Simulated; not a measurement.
# WB2, a composed functional: a self-consistent calculation at fixed positions

Program: an electronic-structure code (development build), plane waves with its own PAW datasets. The cell is strained, with displaced atoms. It was generated, and needn't be a real material.

## Input

Lengths are in Å, energies in eV and positions fractional. Keys for the starting density, mixing and convergence are left out.

```yaml
crystal:
  lattice:
    - [3.017866, -0.000336, -0.003836]
    - [-1.509224, 2.606413, 0.001005]
    - [-0.003874, -0.001065, 3.046336]
  atoms:
    - { symbol: W, position: [0.019733, 0.979824, 0.009476], spin: 1.0 }
    - { symbol: B, position: [0.347101, 0.673721, 0.483482], spin: 0.0 }
    - { symbol: B, position: [0.68597, 0.347119, 0.52301], spin: 0.0 }
kpoints:
  mp_grid: { grid: [4, 4, 4], shift: [0, 0, 0] }
magnetization:
  spin_polarized: true
scf:
  occupations: { method: fermi_dirac }
hamiltonian:
  pseudopotentials: { kind: paw }
  xc:
    exchange: pbe
    correlation: pbe
    exx: { coeff: 0.336, omega: 0.286 }
basis:
  ecutwfc: 420
```

## Result

The hybrid ran on the mesh above. Its free energy and density were then corrected to a 7×7×6 mesh, by adding the change that a PBE run showed between the two meshes.

- Free energy: -10698.0399 eV per cell, -3566.0133 eV per atom (its zero depends on the PAW datasets)
- Valence electrons: 20
- k-points at the start of the run: 36
- Spin: collinear, with every site's spin moment under 0.01 μB

Electrons near each atom are the smooth valence density's integral over a sphere (radii in Å: W 1.40, B 1.15). The spheres may overlap, only waves up to 11 Å⁻¹ are summed, and the values aren't ionic charges.

| Atom | Electrons |
|---|---|
| W 1 | 13.22 |
| B 2 | 3.81 |
| B 3 | 3.81 |

Long-wave Fourier components of the smooth valence density, as its integral over the cell times exp(-iG·r), in electrons:

| h k l | d, Å | Re | Im |
|---|---|---|---|
| 0 0 1 | 3.046 | 4.61 | -0.40 |
| 1 -1 0 | 2.612 | 4.83 | -1.53 |
| 1 0 0 | 2.611 | 5.02 | -0.65 |
| 0 1 0 | 2.606 | 4.91 | 0.89 |
| 1 0 -1 | 1.985 | 4.44 | -0.30 |
| 1 -1 -1 | 1.985 | 4.13 | -0.73 |
| 1 -1 1 | 1.981 | 4.26 | -1.18 |
| 0 1 -1 | 1.981 | 4.15 | 0.68 |
| 1 0 1 | 1.980 | 4.09 | -0.74 |
| 0 1 1 | 1.980 | 4.45 | 0.18 |
| 0 0 2 | 1.523 | 2.00 | -0.22 |
| 2 -1 0 | 1.509 | 1.80 | -0.65 |
| 1 -2 0 | 1.506 | 1.79 | -0.61 |
| 1 1 0 | 1.506 | 1.90 | -0.03 |

This state isn't known to be the ground state.
